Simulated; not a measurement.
# Se2, r2SCAN: a self-consistent calculation at fixed positions

Program: an electronic-structure code (development build), plane waves with its own PAW datasets. The cell is a crystal's, with a point defect. It was generated, and needn't be a real material.

## Input

Lengths are in Å, energies in eV and positions fractional. Keys for the starting density, mixing and convergence are left out.

```yaml
crystal:
  lattice:
    - [1.822678, 3.311509, 0.025967]
    - [-1.941819, 3.380295, 0.004415]
    - [0.029298, 0.023846, 5.170805]
  atoms:
    - { symbol: Se, position: [0.32348, 0.346178, 0.25034] }
    - { symbol: Se, position: [0.655197, 0.670864, 0.74739] }
kpoints:
  mp_grid: { grid: [6, 5, 4], shift: [0.0, 0.0, 0.5] }
magnetization:
  spin_polarized: false
scf:
  occupations: { method: gaussian, width: 0.2343 }
  lower_state_search: "off"
hamiltonian:
  pseudopotentials: { kind: paw }
  xc: r2scan
basis:
  ecutwfc: 500
```

## Result

- Free energy: -10953.5263 eV per cell, -5476.7631 eV per atom (its zero depends on the PAW datasets)
- Energy extrapolated to zero smearing: -10953.4766 eV per cell
- Valence electrons: 32
- k-points at the start of the run: 60
- Spin: not polarised

Electrons near each atom are the smooth valence density's integral over a sphere (radii in Å: Se 1.40). The spheres may overlap, only waves up to 11 Å⁻¹ are summed, and the values aren't ionic charges.

| Atom | Electrons |
|---|---|
| Se 1 | 14.42 |
| Se 2 | 14.42 |

Long-wave Fourier components of the smooth valence density, as its integral over the cell times exp(-iG·r), in electrons:

| h k l | d, Å | Re | Im |
|---|---|---|---|
| 0 0 1 | 5.170 | -0.26 | 0.00 |
| 1 1 0 | 3.344 | -10.8 | -0.14 |
| 0 1 0 | 3.331 | -11.9 | 0.64 |
| 1 0 0 | 3.230 | -11.3 | -0.76 |
| 1 1 1 | 2.820 | 18.2 | 0.38 |
| 0 1 -1 | 2.807 | 17.5 | -1.07 |
| 1 1 -1 | 2.796 | -18.0 | -0.11 |
| 0 1 1 | 2.793 | -17.3 | 0.80 |
| 1 0 1 | 2.757 | -17.4 | -1.29 |
| 1 0 -1 | 2.721 | 17.4 | 1.04 |
| 0 0 2 | 2.585 | -19.4 | -0.28 |
| 1 1 2 | 2.055 | 7.29 | 0.20 |
| 0 1 -2 | 2.048 | 8.07 | -0.55 |
| 0 1 2 | 2.037 | 8.55 | -0.34 |

This state isn't known to be the ground state.
